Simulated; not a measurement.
# TiPd2Ge2, a composed functional: a self-consistent calculation at fixed positions

Program: an electronic-structure code (development build), plane waves with its own PAW datasets. The system is an isolated atom, molecule or cluster in a periodic box.

## Input

Lengths are in Å, energies in eV and positions fractional. Keys for the starting density, mixing and convergence are left out.

```yaml
crystal:
  lattice:
    - [14.093375, 0.0, 0.0]
    - [0.0, 14.093375, 0.0]
    - [0.0, 0.0, 14.093375]
  atoms:
    - { symbol: Ti, position: [0.5, 0.5, 0.5], spin: 1 }
    - { symbol: Pd, position: [0.573912193, 0.371980232, 0.626340935], spin: 1 }
    - { symbol: Pd, position: [0.573912193, 0.371980232, 0.373659065], spin: 1 }
    - { symbol: Ge, position: [0.40672137, 0.401204513, 0.626340935] }
    - { symbol: Ge, position: [0.632196398, 0.531387885, 0.626340935] }
kpoints:
  mp_grid: { grid: [1, 1, 1], shift: [0.0, 0.0, 0.0] }
magnetization:
  spin_polarized: true
scf:
  occupations: { method: fermi_dirac }
hamiltonian:
  pseudopotentials: { kind: paw }
  xc: { exchange: r2scan, correlation: pbe }
basis:
  ecutwfc: 500
```

## Result

- Free energy: -25069.3231 eV per cell, -5013.8646 eV per atom (its zero depends on the PAW datasets)
- Energy extrapolated to zero smearing: -25069.3070 eV per cell
- Valence electrons: 76
- k-points at the start of the run: 1
- Spin: collinear
- Total spin moment of the cell: about 3.9 μB

Electrons near each atom are the smooth valence density's integral over a sphere (radii in Å: Ti 1.40, Pd 1.40, Ge 1.40). The spheres may overlap, only waves up to 11 Å⁻¹ are summed, and the values aren't ionic charges. The spin moments are the program's own, from other spheres that don't overlap.

| Atom | Electrons | Spin moment, μB |
|---|---|---|
| Ti 1 | 10.65 | 1.45 |
| Pd 2 | 17.26 | 0.28 |
| Pd 3 | 17.04 | 0.06 |
| Ge 4 | 12.69 | 0.19 |
| Ge 5 | 12.69 | 0.19 |

Long-wave Fourier components of the smooth valence density, as its integral over the cell times exp(-iG·r), in electrons:

| h k l | d, Å | Re | Im |
|---|---|---|---|
| 0 0 1 | 14.093 | -55.5 | 19.6 |
| 0 1 0 | 14.093 | -60.7 | -30.8 |
| 1 0 0 | 14.093 | -63.7 | 18.4 |
| 0 1 1 | 9.966 | 48.6 | 3.94 |
| 0 1 -1 | 9.966 | 41.3 | 38.4 |
| 1 0 1 | 9.966 | 45.3 | -27.1 |
| 1 0 -1 | 9.966 | 48.8 | 1.84 |
| 1 1 0 | 9.966 | 55.4 | 12.6 |
| 1 -1 0 | 9.966 | 45.9 | -41.5 |
| 1 1 1 | 8.137 | -42.0 | -0.44 |
| 1 1 -1 | 8.137 | -40.6 | -16.9 |
| 1 -1 1 | 8.137 | -28.9 | 45.6 |
| 1 -1 -1 | 8.137 | -40.5 | 11.6 |
| 0 0 2 | 7.047 | 9.74 | -25.8 |

This state isn't known to be the ground state.
